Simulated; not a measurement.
# Bi3Cl4CuS2, a composed functional: a self-consistent calculation at fixed positions

Program: an electronic-structure code (development build), plane waves with its own PAW datasets. The cell is a crystal's, with a point defect. It was generated, and needn't be a real material.

## Input

Lengths are in Å, energies in eV and positions fractional. Keys for the starting density, mixing and convergence are left out.

```yaml
crystal:
  lattice:
    - [4.167575, -0.001064, 0.049614]
    - [2.085502, -6.565204, 0.006041]
    - [-0.107465, -0.025235, -8.956655]
  atoms:
    - { symbol: Bi, position: [0.315332, 0.409418, 0.764837] }
    - { symbol: Bi, position: [0.718045, 0.604291, 0.256653] }
    - { symbol: Cl, position: [0.345537, 0.293458, 0.440093] }
    - { symbol: Cl, position: [0.663923, 0.706836, 0.949249] }
    - { symbol: Cl, position: [0.637222, 0.71888, 0.55801] }
    - { symbol: Cl, position: [0.377978, 0.300061, 0.058517] }
    - { symbol: Cu, position: [0.962586, 0.011292, 0.489923] }
    - { symbol: Bi, position: [0.008898, 0.997535, 0.0074] }
    - { symbol: S, position: [0.929989, 0.124024, 0.74727] }
    - { symbol: S, position: [0.064677, 0.871487, 0.250034] }
kpoints:
  mp_grid: { grid: [5, 3, 2], shift: [0.5, 0.5, 0.5] }
magnetization:
  spin_polarized: false
scf:
  occupations: { method: fermi_dirac, width: 0.0232 }
  lower_state_search: "off"
hamiltonian:
  pseudopotentials: { kind: paw }
  xc: { exchange: r2scan, correlation: pbesol }
basis:
  ecutwfc: 500
```

## Result

- Free energy: -50080.3352 eV per cell, -5008.0335 eV per atom (its zero depends on the PAW datasets)
- Energy extrapolated to zero smearing: -50080.3321 eV per cell
- Valence electrons: 104
- k-points at the start of the run: 15
- Spin: not polarised

Electrons near each atom are the smooth valence density's integral over a sphere (radii in Å: Bi 1.40, Cl 1.28, Cu 1.40, S 1.32). The spheres may overlap, only waves up to 11 Å⁻¹ are summed, and the values aren't ionic charges.

| Atom | Electrons |
|---|---|
| Bi 1 | 12.52 |
| Bi 2 | 12.55 |
| Cl 3 | 6.19 |
| Cl 4 | 6.24 |
| Cl 5 | 6.19 |
| Cl 6 | 6.24 |
| Cu 7 | 18.20 |
| Bi 8 | 12.91 |
| S 9 | 5.41 |
| S 10 | 5.55 |

Long-wave Fourier components of the smooth valence density, as its integral over the cell times exp(-iG·r), in electrons:

| h k l | d, Å | Re | Im |
|---|---|---|---|
| 0 0 1 | 8.955 | -4.04 | -2.19 |
| 0 1 0 | 6.565 | 10.6 | 0.08 |
| 0 1 1 | 5.309 | 5.66 | -1.12 |
| 0 1 -1 | 5.280 | -18.9 | 2.36 |
| 0 0 2 | 4.477 | 13.3 | 3.55 |
| 1 1 0 | 3.972 | 15.7 | 4.03 |
| 1 0 0 | 3.971 | 15.0 | 4.39 |
| 0 1 2 | 3.709 | 32.9 | -2.41 |
| 0 1 -2 | 3.689 | 30.7 | -0.24 |
| 1 0 -1 | 3.663 | -16.4 | -1.41 |
| 1 1 -1 | 3.660 | 4.44 | -2.07 |
| 1 1 1 | 3.603 | -15.4 | 0.10 |
| 1 0 1 | 3.597 | 3.79 | -7.29 |
| 0 2 0 | 3.282 | 15.6 | -1.52 |

This state isn't known to be the ground state.
